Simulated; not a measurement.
# O4Pb2Be4, revPBE: a self-consistent calculation at fixed positions

Program: an electronic-structure code (development build), plane waves with its own PAW datasets. The cell is a known structure type with other elements put in, at an estimated volume. It was generated, and needn't be a real material.

## Input

Lengths are in Å, energies in eV and positions fractional. Keys for the starting density, mixing and convergence are left out.

```yaml
crystal:
  lattice:
    - [2.578934, 3.957295, 2.973636]
    - [5.5263, 0.0, 0.0]
    - [-2.578934, 3.957295, -2.973636]
  atoms:
    - { symbol: O, position: [0.6207, 0.865, 0.7447] }
    - { symbol: O, position: [0.2447, 0.635, 0.1207] }
    - { symbol: O, position: [0.3793, 0.135, 0.2553] }
    - { symbol: O, position: [0.7553, 0.365, 0.8793] }
    - { symbol: Pb, position: [0.37882, 0.75, 0.87882] }
    - { symbol: Pb, position: [0.62118, 0.25, 0.12118] }
    - { symbol: Be, position: [0.5, 0.0, 0.5] }
    - { symbol: Be, position: [0.0, 0.5, 0.0] }
    - { symbol: Be, position: [0.0, 0.5, 0.5] }
    - { symbol: Be, position: [0.0, 0.0, 0.5] }
kpoints:
  mp_grid: { grid: [4, 4, 4], shift: [0.0, 0.0, 0.0] }
magnetization:
  spin_polarized: false
scf:
  occupations: { method: fermi_dirac, width: 0.0137 }
  lower_state_search: "off"
hamiltonian:
  pseudopotentials: { kind: paw }
  xc: revpbe
basis:
  ecutwfc: 420
```

## Result

- Free energy: -26474.2894 eV per cell, -2647.4289 eV per atom (its zero depends on the PAW datasets)
- Energy extrapolated to zero smearing: -26474.2876 eV per cell
- Valence electrons: 60
- k-points at the start of the run: 24
- Spin: not polarised

Electrons near each atom are the smooth valence density's integral over a sphere (radii in Å: O 0.95, Pb 1.40, Be 1.31). The spheres may overlap, only waves up to 11 Å⁻¹ are summed, and the values aren't ionic charges.

| Atom | Electrons |
|---|---|
| O 1 | 5.77 |
| O 2 | 5.77 |
| O 3 | 5.77 |
| O 4 | 5.77 |
| Pb 5 | 12.45 |
| Pb 6 | 12.45 |
| Be 7 | 1.86 |
| Be 8 | 1.86 |
| Be 9 | 1.56 |
| Be 10 | 1.56 |

Long-wave Fourier components of the smooth valence density, as its integral over the cell times exp(-iG·r), in electrons:

| h k l | d, Å | Re | Im |
|---|---|---|---|
| 0 0 1 | 4.755 | 20.2 | 0.00 |
| 1 0 0 | 4.755 | -20.2 | 0.00 |
| 0 1 -1 | 4.525 | 9.19 | 0.00 |
| 1 1 0 | 4.525 | 9.19 | 0.00 |
| 1 0 1 | 3.957 | -14.2 | 0.00 |
| 1 0 -1 | 2.974 | -2.53 | 0.00 |
| 1 1 1 | 2.872 | 24.3 | 0.00 |
| 1 -1 1 | 2.872 | -24.3 | 0.00 |
| 0 1 -2 | 2.787 | 1.18 | 0.00 |
| 2 1 0 | 2.787 | -1.18 | 0.00 |
| 1 2 -1 | 2.758 | 0.60 | 0.00 |
| 0 1 1 | 2.545 | -15.0 | 0.00 |
| 1 -1 0 | 2.545 | -15.0 | 0.00 |
| 0 2 -1 | 2.438 | 3.51 | 0.00 |

This state isn't known to be the ground state.
